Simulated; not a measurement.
# Na2RbF6Mo, PBE: a self-consistent calculation at fixed positions

Program: an electronic-structure code (development build), plane waves with its own PAW datasets. The cell is a known structure type with other elements put in, at an estimated volume. It was generated, and needn't be a real material.

## Input

Lengths are in Å, energies in eV and positions fractional. Keys for the starting density, mixing and convergence are left out.

```yaml
crystal:
  lattice:
    - [0.0, 4.139348, 4.139348]
    - [4.139348, 0.0, 4.139348]
    - [4.139348, 4.139348, 0.0]
  atoms:
    - { symbol: Na, position: [0.25, 0.25, 0.25] }
    - { symbol: Na, position: [0.75, 0.75, 0.75] }
    - { symbol: Rb, position: [0.5, 0.5, 0.5] }
    - { symbol: F, position: [0.76, 0.24, 0.24] }
    - { symbol: F, position: [0.24, 0.76, 0.24] }
    - { symbol: F, position: [0.24, 0.76, 0.76] }
    - { symbol: F, position: [0.76, 0.24, 0.76] }
    - { symbol: F, position: [0.24, 0.24, 0.76] }
    - { symbol: F, position: [0.76, 0.76, 0.24] }
    - { symbol: Mo, position: [0.0, 0.0, 0.0] }
kpoints:
  mp_grid: { grid: [4, 4, 4], shift: [0.0, 0.0, 0.0] }
magnetization:
  spin_polarized: false
scf:
  occupations: { method: fermi_dirac }
  lower_state_search: "off"
hamiltonian:
  pseudopotentials: { kind: paw }
  xc: pbe
total_charge: 1
basis:
  ecutwfc: 420
```

## Result

- Free energy: -16055.7588 eV per cell, -1605.5759 eV per atom (its zero depends on the PAW datasets)
- Energy extrapolated to zero smearing: -16055.5802 eV per cell
- Valence electrons: 82
- k-points at the start of the run: 8
- Spin: not polarised

Electrons near each atom are the smooth valence density's integral over a sphere (radii in Å: Na 1.40, Rb 1.40, F 0.96, Mo 1.40). The spheres may overlap, only waves up to 11 Å⁻¹ are summed, and the values aren't ionic charges.

| Atom | Electrons |
|---|---|
| Na 1 | 8.06 |
| Na 2 | 8.06 |
| Rb 3 | 8.13 |
| F 4 | 6.74 |
| F 5 | 6.74 |
| F 6 | 6.74 |
| F 7 | 6.74 |
| F 8 | 6.74 |
| F 9 | 6.74 |
| Mo 10 | 13.00 |

Long-wave Fourier components of the smooth valence density, as its integral over the cell times exp(-iG·r), in electrons:

| h k l | d, Å | Re | Im |
|---|---|---|---|
| 0 0 1 | 4.780 | 6.39 | 0.00 |
| 0 1 0 | 4.780 | 6.39 | 0.00 |
| 1 0 0 | 4.780 | 6.39 | 0.00 |
| 1 1 1 | 4.780 | 6.39 | 0.00 |
| 0 1 1 | 4.139 | 13.4 | 0.00 |
| 1 0 1 | 4.139 | 13.4 | 0.00 |
| 1 1 0 | 4.139 | 13.4 | 0.00 |
| 0 1 -1 | 2.927 | 14.0 | 0.00 |
| 1 0 -1 | 2.927 | 14.0 | 0.00 |
| 1 1 2 | 2.927 | 14.0 | 0.00 |
| 1 2 1 | 2.927 | 14.0 | 0.00 |
| 1 -1 0 | 2.927 | 14.0 | 0.00 |
| 2 1 1 | 2.927 | 14.0 | 0.00 |
| 0 1 2 | 2.496 | 2.35 | 0.00 |

This state isn't known to be the ground state.
